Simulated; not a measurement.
# Ba6N4Si4, PBEsol: a self-consistent calculation at fixed positions

Program: an electronic-structure code (development build), plane waves with its own PAW datasets. The cell is a known structure type with other elements put in, at an estimated volume. It was generated, and needn't be a real material.

## Input

Lengths are in Å, energies in eV and positions fractional. Keys for the starting density, mixing and convergence are left out.

```yaml
crystal:
  lattice:
    - [9.524913, 0.0, 0.0]
    - [0.0, 4.006769, 0.0]
    - [-4.009541, 0.0, 9.198032]
  atoms:
    - { symbol: Ba, position: [0.0287, 0.25, 0.1739] }
    - { symbol: Ba, position: [0.9713, 0.75, 0.8261] }
    - { symbol: "N", position: [0.0715, 0.25, 0.6764] }
    - { symbol: "N", position: [0.9285, 0.75, 0.3236] }
    - { symbol: "N", position: [0.183, 0.25, 0.0003] }
    - { symbol: "N", position: [0.817, 0.75, 0.9997] }
    - { symbol: Si, position: [0.2468, 0.25, 0.8472] }
    - { symbol: Si, position: [0.7532, 0.75, 0.1528] }
    - { symbol: Si, position: [0.4218, 0.25, 0.4455] }
    - { symbol: Si, position: [0.5782, 0.75, 0.5545] }
    - { symbol: Ba, position: [0.6143, 0.25, 0.8558] }
    - { symbol: Ba, position: [0.3857, 0.75, 0.1442] }
    - { symbol: Ba, position: [0.8123, 0.25, 0.4416] }
    - { symbol: Ba, position: [0.1877, 0.75, 0.5584] }
kpoints:
  mp_grid: { grid: [2, 5, 2], shift: [0.0, 0.0, 0.5] }
magnetization:
  spin_polarized: false
scf:
  occupations: { method: fermi_dirac }
  lower_state_search: "off"
hamiltonian:
  pseudopotentials: { kind: paw }
  xc: pbesol
basis:
  ecutwfc: 420
```

## Result

- Free energy: -39185.7011 eV per cell, -2798.9786 eV per atom (its zero depends on the PAW datasets)
- Energy extrapolated to zero smearing: -39185.6499 eV per cell
- Valence electrons: 96
- k-points at the start of the run: 6
- Spin: not polarised

Electrons near each atom are the smooth valence density's integral over a sphere (radii in Å: Ba 1.40, N 1.02, Si 1.40). The spheres may overlap, only waves up to 11 Å⁻¹ are summed, and the values aren't ionic charges.

| Atom | Electrons |
|---|---|
| Ba 1 | 7.43 |
| Ba 2 | 7.43 |
| N 3 | 4.77 |
| N 4 | 4.77 |
| N 5 | 4.76 |
| N 6 | 4.76 |
| Si 7 | 3.83 |
| Si 8 | 3.83 |
| Si 9 | 3.17 |
| Si 10 | 3.17 |
| Ba 11 | 7.40 |
| Ba 12 | 7.40 |
| Ba 13 | 7.43 |
| Ba 14 | 7.43 |

Long-wave Fourier components of the smooth valence density, as its integral over the cell times exp(-iG·r), in electrons:

| h k l | d, Å | Re | Im |
|---|---|---|---|
| 0 0 1 | 9.198 | 5.23 | 0.00 |
| 1 0 0 | 8.731 | 17.3 | 0.00 |
| 1 0 -1 | 8.169 | -2.79 | 0.00 |
| 1 0 1 | 5.354 | 2.12 | 0.00 |
| 1 0 -2 | 4.969 | 8.87 | 0.00 |
| 2 0 -1 | 4.747 | -15.9 | 0.00 |
| 0 0 2 | 4.599 | 4.91 | 0.00 |
| 2 0 0 | 4.366 | 2.01 | 0.00 |
| 2 0 -2 | 4.084 | -12.1 | 0.00 |
| 0 1 1 | 3.673 | 4.15 | 0.00 |
| 0 1 -1 | 3.673 | -4.15 | 0.00 |
| 1 1 0 | 3.642 | -2.77 | 0.00 |
| 1 -1 0 | 3.642 | 2.77 | 0.00 |
| 1 1 -1 | 3.597 | -3.68 | 0.00 |

This state isn't known to be the ground state.
